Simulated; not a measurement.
# SBeO4H, a composed functional: a self-consistent calculation at fixed positions

Program: an electronic-structure code (development build), plane waves with its own PAW datasets. The cell is a crystal's, with a point defect. It was generated, and needn't be a real material.

## Input

Lengths are in Å, energies in eV and positions fractional. Keys for the starting density, mixing and convergence are left out.

```yaml
crystal:
  lattice:
    - [-0.004451, 4.671548, -0.029102]
    - [4.650859, -0.004451, 0.003761]
    - [2.320314, 2.35591, -3.593636]
  atoms:
    - { symbol: S, position: [0.974176, 0.015294, 0.014377] }
    - { symbol: Be, position: [0.778632, 0.315275, 0.427003] }
    - { symbol: O, position: [0.340739, 0.969346, 0.760675] }
    - { symbol: O, position: [0.009162, 0.15014, 0.23011] }
    - { symbol: O, position: [0.890658, 0.278947, 0.687207] }
    - { symbol: O, position: [0.752828, 0.658699, 0.25604] }
    - { symbol: H, position: [0.524337, 0.560876, 0.829457] }
kpoints:
  mp_grid: { grid: [3, 3, 3], shift: [0, 0, 0] }
magnetization:
  spin_polarized: false
scf:
  occupations: { method: fermi_dirac }
hamiltonian:
  pseudopotentials: { kind: paw }
  xc: { exchange: pbesol, correlation: pbesol, exx: { coeff: 0.243 } }
total_charge: 1
basis:
  ecutwfc: 420
```

## Result

The hybrid ran on the mesh above. Its free energy and density were then corrected to a 5×5×5 mesh, by adding the change that a PBEsol run showed between the two meshes.

- Free energy: -3246.6137 eV per cell, -463.8020 eV per atom (its zero depends on the PAW datasets)
- Valence electrons: 32
- k-points at the start of the run: 14
- Spin: not polarised

Electrons near each atom are the smooth valence density's integral over a sphere (radii in Å: S 1.32, Be 1.31, O 0.95, H 0.66). The spheres may overlap, only waves up to 11 Å⁻¹ are summed, and the values aren't ionic charges.

| Atom | Electrons |
|---|---|
| S 1 | 8.17 |
| Be 2 | 5.15 |
| O 3 | 5.66 |
| O 4 | 5.88 |
| O 5 | 5.68 |
| O 6 | 6.03 |
| H 7 | 0.18 |

Long-wave Fourier components of the smooth valence density, as its integral over the cell times exp(-iG·r), in electrons:

| h k l | d, Å | Re | Im |
|---|---|---|---|
| 1 0 1 | 3.935 | 8.01 | -6.80 |
| 0 1 0 | 3.903 | 6.63 | -4.61 |
| 0 1 1 | 3.898 | 7.68 | 5.15 |
| 1 0 0 | 3.890 | 9.05 | 4.93 |
| 0 0 1 | 3.581 | 1.18 | -0.53 |
| 1 -1 0 | 3.299 | 2.13 | 1.16 |
| 1 1 1 | 3.293 | 3.35 | 2.94 |
| 1 -1 1 | 2.438 | 3.95 | -11.0 |
| 1 1 2 | 2.433 | 0.32 | 8.71 |
| 1 1 0 | 2.414 | 0.93 | -12.0 |
| 1 -1 -1 | 2.414 | 1.40 | 10.3 |
| 2 0 1 | 2.336 | -4.87 | -1.58 |
| 0 2 1 | 2.325 | -6.30 | 1.84 |
| 1 0 2 | 2.136 | -0.86 | -4.93 |

This state isn't known to be the ground state.
